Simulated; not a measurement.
# Ni2F2, HSE06: a self-consistent calculation at fixed positions

Program: an electronic-structure code (development build), plane waves with its own PAW datasets. The cell is a known structure type with other elements put in, at an estimated volume. It was generated, and needn't be a real material.

## Input

Lengths are in Å, energies in eV and positions fractional. Keys for the starting density, mixing and convergence are left out.

```yaml
crystal:
  lattice:
    - [3.38340344, 0.0, 0.0]
    - [-1.69170172, 2.93011613, 0.0]
    - [0.0, 0.0, 5.40419404]
  atoms:
    - { symbol: Ni, position: [0.33333, 0.66667, 0.01096], spin: 2.0 }
    - { symbol: Ni, position: [0.66666, 0.33333, 0.51096], spin: -2.0 }
    - { symbol: F, position: [0.33333, 0.66667, 0.37547] }
    - { symbol: F, position: [0.66666, 0.33333, 0.87547] }
kpoints:
  mp_grid: { grid: [6, 6, 4], shift: [0, 0, 0] }
magnetization:
  spin_polarized: true
scf:
  occupations: { method: fermi_dirac }
hamiltonian:
  pseudopotentials: { kind: paw }
  xc: hse06
basis:
  ecutwfc: 420
```

## Result

- Free energy: -13289.9336 eV per cell, -3322.4834 eV per atom (its zero depends on the PAW datasets)
- Energy extrapolated to zero smearing: -13289.9072 eV per cell
- Valence electrons: 50
- k-points at the start of the run: 24
- Spin: collinear
- Total spin moment of the cell: about 0.0 μB

Electrons near each atom are the smooth valence density's integral over a sphere (radii in Å: Ni 1.38, F 0.96). The spheres may overlap, only waves up to 11 Å⁻¹ are summed, and the values aren't ionic charges. The spin moments are the program's own, from other spheres that don't overlap.

| Atom | Electrons | Spin moment, μB |
|---|---|---|
| Ni 1 | 17.35 | 0.99 |
| Ni 2 | 17.35 | -0.99 |
| F 3 | 6.77 | 0.00 |
| F 4 | 6.77 | 0.00 |

Long-wave Fourier components of the smooth valence density, as its integral over the cell times exp(-iG·r), in electrons:

| h k l | d, Å | Re | Im |
|---|---|---|---|
| 0 1 0 | 2.930 | -18.8 | 0.00 |
| 1 0 0 | 2.930 | -18.8 | 0.00 |
| 1 -1 0 | 2.930 | -18.8 | 0.00 |
| 0 0 2 | 2.702 | 26.0 | 6.68 |
| 0 1 1 | 2.576 | 7.66 | 15.7 |
| 0 1 -1 | 2.576 | -7.66 | 15.7 |
| 1 0 1 | 2.576 | -7.66 | -15.7 |
| 1 0 -1 | 2.576 | 7.66 | -15.7 |
| 1 -1 1 | 2.576 | 7.66 | 15.7 |
| 1 -1 -1 | 2.576 | -7.66 | 15.7 |
| 0 1 2 | 1.986 | -10.6 | -2.48 |
| 0 1 -2 | 1.986 | -10.6 | 2.48 |
| 1 0 2 | 1.986 | -10.6 | -2.48 |
| 1 0 -2 | 1.986 | -10.6 | 2.48 |

This state isn't known to be the ground state.
